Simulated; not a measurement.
# Si4As8, a composed functional +U: a self-consistent calculation at fixed positions

Program: an electronic-structure code (development build), plane waves with its own PAW datasets. The cell is strained, with displaced atoms. It was generated, and needn't be a real material.

## Input

Lengths are in Å, energies in eV and positions fractional. Keys for the starting density, mixing and convergence are left out.

```yaml
crystal:
  lattice:
    - [6.055422, 0.01024, 0.007489]
    - [0.01024, 6.075082, 0.015464]
    - [0.007489, 0.015464, 6.038188]
  atoms:
    - { symbol: Si, position: [0.072402, 0.01323, 0.023326] }
    - { symbol: Si, position: [0.483654, 0.013922, 0.506424] }
    - { symbol: Si, position: [0.497042, 0.520848, 0.024497] }
    - { symbol: Si, position: [0.971182, 0.512441, 0.45304] }
    - { symbol: As, position: [0.401566, 0.332886, 0.353054] }
    - { symbol: As, position: [0.127306, 0.604903, 0.8721] }
    - { symbol: As, position: [0.925255, 0.057409, 0.634213] }
    - { symbol: As, position: [0.608112, 0.898758, 0.122412] }
    - { symbol: As, position: [0.655679, 0.61082, 0.612539] }
    - { symbol: As, position: [0.937202, 0.354247, 0.138037] }
    - { symbol: As, position: [0.12862, 0.935097, 0.378713] }
    - { symbol: As, position: [0.364254, 0.136585, 0.875542] }
kpoints:
  mp_grid: { grid: [3, 3, 3], shift: [0.0, 0.5, 0.0] }
magnetization:
  spin_polarized: false
scf:
  occupations: { method: fermi_dirac }
  lower_state_search: "off"
hamiltonian:
  pseudopotentials: { kind: paw }
  xc: { exchange: { pbe: 0.53, b88: 0.47 }, correlation: lyp }
  hubbard:
    projectors: all-electron-ortho-atomic
    sites: [{ species: As, l: p, u_eff: 1.84 }]
basis:
  ecutwfc: 420
```

## Result

- Free energy: -41421.7393 eV per cell, -3451.8116 eV per atom (its zero depends on the PAW datasets)
- Energy extrapolated to zero smearing: -41421.6780 eV per cell
- Valence electrons: 136
- k-points at the start of the run: 14
- Spin: not polarised

Electrons near each atom are the smooth valence density's integral over a sphere (radii in Å: Si 1.40, As 1.40). The spheres may overlap, only waves up to 11 Å⁻¹ are summed, and the values aren't ionic charges.

| Atom | Electrons |
|---|---|
| Si 1 | 3.95 |
| Si 2 | 3.64 |
| Si 3 | 3.36 |
| Si 4 | 3.58 |
| As 5 | 14.31 |
| As 6 | 14.09 |
| As 7 | 14.37 |
| As 8 | 14.12 |
| As 9 | 14.14 |
| As 10 | 14.43 |
| As 11 | 14.71 |
| As 12 | 14.43 |

Eigenvalues of the Hubbard occupation matrices (for one spin):

- As 5 4p: 0.53 0.58 0.62
- As 6 4p: 0.49 0.57 0.61
- As 7 4p: 0.52 0.60 0.62
- As 8 4p: 0.50 0.57 0.65
- As 9 4p: 0.53 0.58 0.60
- As 10 4p: 0.52 0.59 0.64
- As 11 4p: 0.54 0.60 0.62
- As 12 4p: 0.52 0.59 0.62

Long-wave Fourier components of the smooth valence density, as its integral over the cell times exp(-iG·r), in electrons:

| h k l | d, Å | Re | Im |
|---|---|---|---|
| 0 1 0 | 6.075 | 8.65 | -6.91 |
| 1 0 0 | 6.055 | 4.92 | -7.46 |
| 0 0 1 | 6.038 | 0.29 | -3.26 |
| 1 1 0 | 4.296 | -8.19 | -4.03 |
| 0 1 1 | 4.293 | -11.7 | -4.64 |
| 1 -1 0 | 4.282 | 11.0 | -4.74 |
| 1 0 1 | 4.281 | -2.33 | -2.16 |
| 0 1 -1 | 4.272 | 4.29 | -0.24 |
| 1 0 -1 | 4.270 | -0.73 | -9.41 |
| 1 1 1 | 3.509 | -29.7 | 6.81 |
| 1 -1 -1 | 3.496 | -33.7 | 7.76 |
| 1 1 -1 | 3.492 | -21.9 | 1.91 |
| 1 -1 1 | 3.490 | -27.5 | 16.2 |
| 0 2 0 | 3.038 | 17.0 | -1.66 |

This state isn't known to be the ground state.
